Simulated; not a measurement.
# TlAlP4, a composed functional: a self-consistent calculation at fixed positions

Program: an electronic-structure code (development build), plane waves with its own PAW datasets. The cell is a known structure type with other elements put in, at an estimated volume. It was generated, and needn't be a real material.

## Input

Lengths are in Å, energies in eV and positions fractional. Keys for the starting density, mixing and convergence are left out.

```yaml
crystal:
  lattice:
    - [3.989632, 0.0, 0.0]
    - [0.0, 3.989632, 0.0]
    - [0.0, 0.0, 7.012032]
  atoms:
    - { symbol: Tl, position: [0.5, 0.5, 0.5] }
    - { symbol: Al, position: [0.0, 0.0, 0.0] }
    - { symbol: P, position: [0.5, 0.0, 0.0] }
    - { symbol: P, position: [0.0, 0.5, 0.0] }
    - { symbol: P, position: [0.0, 0.0, 0.2737] }
    - { symbol: P, position: [0.0, 0.0, 0.7263] }
kpoints:
  mp_grid: { grid: [5, 5, 3], shift: [0.0, 0.0, 0.5] }
magnetization:
  spin_polarized: false
scf:
  occupations: { method: fermi_dirac }
  lower_state_search: "off"
hamiltonian:
  pseudopotentials: { kind: paw }
  xc: { exchange: rpw86, correlation: vwn5 }
basis:
  ecutwfc: 420
```

## Result

- Free energy: -15310.8624 eV per cell, -2551.8104 eV per atom (its zero depends on the PAW datasets)
- Energy extrapolated to zero smearing: -15310.7995 eV per cell
- Valence electrons: 36
- k-points at the start of the run: 12
- Spin: not polarised

Electrons near each atom are the smooth valence density's integral over a sphere (radii in Å: Tl 1.40, Al 1.40, P 1.39). The spheres may overlap, only waves up to 11 Å⁻¹ are summed, and the values aren't ionic charges.

| Atom | Electrons |
|---|---|
| Tl 1 | 11.21 |
| Al 2 | 5.36 |
| P 3 | 4.91 |
| P 4 | 4.91 |
| P 5 | 4.63 |
| P 6 | 4.63 |

Long-wave Fourier components of the smooth valence density, as its integral over the cell times exp(-iG·r), in electrons:

| h k l | d, Å | Re | Im |
|---|---|---|---|
| 0 0 1 | 7.012 | -1.96 | 0.00 |
| 0 1 0 | 3.990 | -1.71 | 0.00 |
| 1 0 0 | 3.990 | -1.71 | 0.00 |
| 0 0 2 | 3.506 | 9.35 | 0.00 |
| 0 1 1 | 3.468 | 8.31 | 0.00 |
| 0 1 -1 | 3.468 | 8.31 | 0.00 |
| 1 0 1 | 3.468 | 8.31 | 0.00 |
| 1 0 -1 | 3.468 | 8.31 | 0.00 |
| 1 1 0 | 2.821 | 7.07 | 0.00 |
| 1 -1 0 | 2.821 | 7.07 | 0.00 |
| 0 1 2 | 2.634 | -8.07 | 0.00 |
| 0 1 -2 | 2.634 | -8.07 | 0.00 |
| 1 0 2 | 2.634 | -8.07 | 0.00 |
| 1 0 -2 | 2.634 | -8.07 | 0.00 |

This state isn't known to be the ground state.
